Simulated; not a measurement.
# Fe2Li2S4, r2SCAN: a self-consistent calculation at fixed positions

Program: an electronic-structure code (development build), plane waves with its own PAW datasets. The cell is a known structure type with other elements put in, at an estimated volume. It was generated, and needn't be a real material.

## Input

Lengths are in Å, energies in eV and positions fractional. Keys for the starting density, mixing and convergence are left out.

```yaml
crystal:
  lattice:
    - [0.0, 5.71247438, 0.0]
    - [-3.29810169, 3.80831289, 6.52204467]
    - [0.0, 3.80831289, 6.52204467]
  atoms:
    - { symbol: Fe, position: [0.0, 0.0, 0.0], spin: 4.0 }
    - { symbol: Fe, position: [0.5, 0.5, 0.5], spin: -4.0 }
    - { symbol: Li, position: [0.0, 0.0, 0.5], spin: 0.0 }
    - { symbol: Li, position: [0.5, 0.5, 0.0], spin: 0.0 }
    - { symbol: S, position: [0.452, 0.0, 0.822], spin: 0.0 }
    - { symbol: S, position: [0.952, 0.5, 0.322], spin: 0.0 }
    - { symbol: S, position: [0.048, 0.5, 0.678], spin: 0.0 }
    - { symbol: S, position: [0.548, 0.0, 0.178], spin: 0.0 }
kpoints:
  mp_grid: { grid: [4, 6, 6], shift: [0.5, 0.0, 0.0] }
magnetization:
  spin_polarized: true
scf:
  occupations: { method: fermi_dirac }
hamiltonian:
  pseudopotentials: { kind: paw }
  xc: r2scan
basis:
  ecutwfc: 500
```

## Result

- Free energy: -13010.5357 eV per cell, -1626.3170 eV per atom (its zero depends on the PAW datasets)
- Energy extrapolated to zero smearing: -13010.5206 eV per cell
- Valence electrons: 62
- k-points at the start of the run: 48
- Spin: collinear
- Total spin moment of the cell: about 0.0 μB

Electrons near each atom are the smooth valence density's integral over a sphere (radii in Å: Fe 1.40, Li 1.40, S 1.32). The spheres may overlap, only waves up to 11 Å⁻¹ are summed, and the values aren't ionic charges. The spin moments are the program's own, from other spheres that don't overlap.

| Atom | Electrons | Spin moment, μB |
|---|---|---|
| Fe 1 | 16.53 | 1.06 |
| Fe 2 | 16.53 | -1.06 |
| Li 3 | 2.42 | -0.01 |
| Li 4 | 2.42 | 0.01 |
| S 5 | 5.61 | 0.00 |
| S 6 | 5.61 | 0.00 |
| S 7 | 5.61 | 0.00 |
| S 8 | 5.61 | 0.00 |

Long-wave Fourier components of the smooth valence density, as the integral over the cell of the density times exp(-iG·r), in electrons:

| h k l | d, Å | Re | Im |
|---|---|---|---|
| 0 1 1 | 6.522 | 33.3 | 0.00 |
| 0 2 2 | 3.261 | 20.0 | 0.00 |
| 1 0 1 | 2.826 | 17.3 | 0.00 |
| 1 2 1 | 2.826 | 17.3 | 0.00 |
| 2 1 1 | 2.826 | 17.3 | 0.00 |
| 1 1 0 | 2.742 | 16.5 | 0.00 |
| 1 -1 0 | 2.742 | 16.5 | 0.00 |
| 2 2 2 | 2.742 | 16.6 | 0.00 |
| 1 1 2 | 2.466 | 29.2 | 0.00 |
| 1 3 2 | 2.466 | 29.2 | 0.00 |
| 2 0 0 | 2.466 | 29.1 | 0.00 |
| 1 0 -1 | 2.307 | 12.0 | 0.00 |
| 1 -2 -1 | 2.307 | 12.0 | 0.00 |
| 2 3 3 | 2.307 | 12.1 | 0.00 |

This state isn't known to be the ground state.
